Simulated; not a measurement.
# CePr3Cd4Pb2, a composed functional: a self-consistent calculation at fixed positions

Program: an electronic-structure code (development build), plane waves with its own PAW datasets. The cell is a crystal's, with a point defect. It was generated, and needn't be a real material.

## Input

Lengths are in Å, energies in eV and positions fractional. Keys for the starting density, mixing and convergence are left out.

```yaml
crystal:
  lattice:
    - [8.737171, 0.07352, 0.061874]
    - [0.07352, 8.694622, 0.025192]
    - [0.029447, 0.011989, 4.222933]
  atoms:
    - { symbol: Ce, position: [0.174758, 0.673182, 0.512382] }
    - { symbol: Pr, position: [0.319085, 0.177927, 0.492708] }
    - { symbol: Pr, position: [0.828723, 0.326093, 0.485833] }
    - { symbol: Pr, position: [0.666924, 0.834318, 0.514579] }
    - { symbol: Cd, position: [0.622824, 0.121168, 0.992267] }
    - { symbol: Cd, position: [0.86972, 0.617502, 0.005598] }
    - { symbol: Cd, position: [0.36581, 0.881964, 0.003219] }
    - { symbol: Cd, position: [0.116777, 0.384896, 0.006443] }
    - { symbol: Pb, position: [0.997228, 0.995169, 0.026592] }
    - { symbol: Pb, position: [0.495971, 0.491854, 0.986199] }
kpoints:
  mp_grid: { grid: [2, 2, 4], shift: [0.5, 0.5, 0.0] }
magnetization:
  spin_polarized: false
scf:
  occupations: { method: fermi_dirac }
  lower_state_search: "off"
hamiltonian:
  pseudopotentials: { kind: paw }
  xc:
    exchange: { pbe: { weight: 1.0, kappa: 1.13, mu: 0.27 } }
    correlation: { pbe: { weight: 1.0, beta: 0.0775 } }
basis:
  ecutwfc: 420
```

## Result

- Free energy: -84782.0575 eV per cell, -8478.2057 eV per atom (its zero depends on the PAW datasets)
- Energy extrapolated to zero smearing: -84781.0474 eV per cell
- Valence electrons: 159
- k-points at the start of the run: 8
- Spin: not polarised

Electrons near each atom are the smooth valence density's integral over a sphere (radii in Å: Ce 1.40, Pr 1.40, Cd 1.40, Pb 1.40). The spheres may overlap, only waves up to 11 Å⁻¹ are summed, and the values aren't ionic charges.

| Atom | Electrons |
|---|---|
| Ce 1 | 9.25 |
| Pr 2 | 10.34 |
| Pr 3 | 10.35 |
| Pr 4 | 10.34 |
| Cd 5 | 18.78 |
| Cd 6 | 18.78 |
| Cd 7 | 18.79 |
| Cd 8 | 18.81 |
| Pb 9 | 11.95 |
| Pb 10 | 11.95 |

Long-wave Fourier components of the smooth valence density, as its integral over the cell times exp(-iG·r), in electrons:

| h k l | d, Å | Re | Im |
|---|---|---|---|
| 1 0 0 | 8.736 | 0.50 | 0.43 |
| 0 1 0 | 8.694 | 0.17 | -1.68 |
| 1 1 0 | 6.215 | -22.2 | -0.86 |
| 1 -1 0 | 6.111 | -22.5 | -0.98 |
| 2 0 0 | 4.368 | 1.12 | 1.04 |
| 0 2 0 | 4.347 | 7.95 | 3.10 |
| 0 0 1 | 4.223 | 52.8 | -1.36 |
| 2 1 0 | 3.929 | -22.8 | -3.19 |
| 1 2 0 | 3.918 | 24.1 | 0.76 |
| 2 -1 0 | 3.877 | 19.2 | 0.93 |
| 1 -2 0 | 3.866 | -22.0 | -1.34 |
| 1 0 1 | 3.823 | 0.38 | -4.25 |
| 0 1 1 | 3.807 | -2.30 | 0.13 |
| 0 1 -1 | 3.790 | 0.01 | 1.89 |

This state isn't known to be the ground state.
